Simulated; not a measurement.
# As4Se4I4, PBE: a self-consistent calculation at fixed positions

Program: an electronic-structure code (development build), plane waves with its own PAW datasets. The cell is a known structure type with other elements put in, then strained and with its atoms displaced. It was generated, and needn't be a real material.

## Input

Lengths are in Å, energies in eV and positions fractional. Keys for the starting density, mixing and convergence are left out.

```yaml
crystal:
  lattice:
    - [8.686059, -0.016362, -0.072373]
    - [-0.007764, 4.024489, -0.017002]
    - [-0.086634, -0.042895, 9.95376]
  atoms:
    - { symbol: As, position: [0.082813, 0.267878, 0.139078] }
    - { symbol: As, position: [0.354792, 0.662945, 0.605522] }
    - { symbol: As, position: [0.666492, 0.217357, 0.340363] }
    - { symbol: As, position: [0.887028, 0.739461, 0.856009] }
    - { symbol: Se, position: [0.809044, 0.2809, 0.035356] }
    - { symbol: Se, position: [0.672318, 0.770557, 0.562499] }
    - { symbol: Se, position: [0.325808, 0.343539, 0.459145] }
    - { symbol: Se, position: [0.190099, 0.611211, 0.956428] }
    - { symbol: I, position: [0.532159, 0.272692, 0.835351] }
    - { symbol: I, position: [0.997737, 0.747231, 0.307445] }
    - { symbol: I, position: [0.021008, 0.273962, 0.693652] }
    - { symbol: I, position: [0.476253, 0.716517, 0.193588] }
kpoints:
  mp_grid: { grid: [2, 5, 2], shift: [0.5, 0.0, 0.5] }
magnetization:
  spin_polarized: false
scf:
  occupations: { method: fermi_dirac }
  lower_state_search: "off"
hamiltonian:
  pseudopotentials: { kind: paw }
  xc: pbe
basis:
  ecutwfc: 420
```

## Result

- Free energy: -71349.5026 eV per cell, -5945.7919 eV per atom (its zero depends on the PAW datasets)
- Energy extrapolated to zero smearing: -71349.4662 eV per cell
- Valence electrons: 192
- k-points at the start of the run: 10
- Spin: not polarised

Electrons near each atom are the smooth valence density's integral over a sphere (radii in Å: As 1.40, Se 1.40, I 1.40). The spheres may overlap, only waves up to 11 Å⁻¹ are summed, and the values aren't ionic charges.

| Atom | Electrons |
|---|---|
| As 1 | 13.88 |
| As 2 | 14.33 |
| As 3 | 13.47 |
| As 4 | 13.61 |
| Se 5 | 14.84 |
| Se 6 | 14.68 |
| Se 7 | 15.45 |
| Se 8 | 14.82 |
| I 9 | 15.02 |
| I 10 | 15.09 |
| I 11 | 15.06 |
| I 12 | 15.00 |

Long-wave Fourier components of the smooth valence density, as its integral over the cell times exp(-iG·r), in electrons:

| h k l | d, Å | Re | Im |
|---|---|---|---|
| 0 0 1 | 9.952 | 2.33 | -1.37 |
| 1 0 0 | 8.685 | 4.51 | 2.14 |
| 1 0 -1 | 6.600 | 23.8 | 5.23 |
| 1 0 1 | 6.489 | 24.1 | 5.58 |
| 0 0 2 | 4.976 | 0.46 | 0.56 |
| 1 0 -2 | 4.350 | 3.32 | -6.90 |
| 2 0 0 | 4.343 | 14.5 | -1.88 |
| 1 0 2 | 4.286 | -19.3 | -7.94 |
| 0 1 0 | 4.024 | -29.7 | -3.65 |
| 2 0 -1 | 4.005 | 17.7 | -0.42 |
| 2 0 1 | 3.955 | -2.89 | -6.35 |
| 0 1 -1 | 3.742 | -3.71 | -4.07 |
| 0 1 1 | 3.720 | -6.34 | -14.8 |
| 1 -1 0 | 3.657 | -4.32 | 24.5 |

This state isn't known to be the ground state.
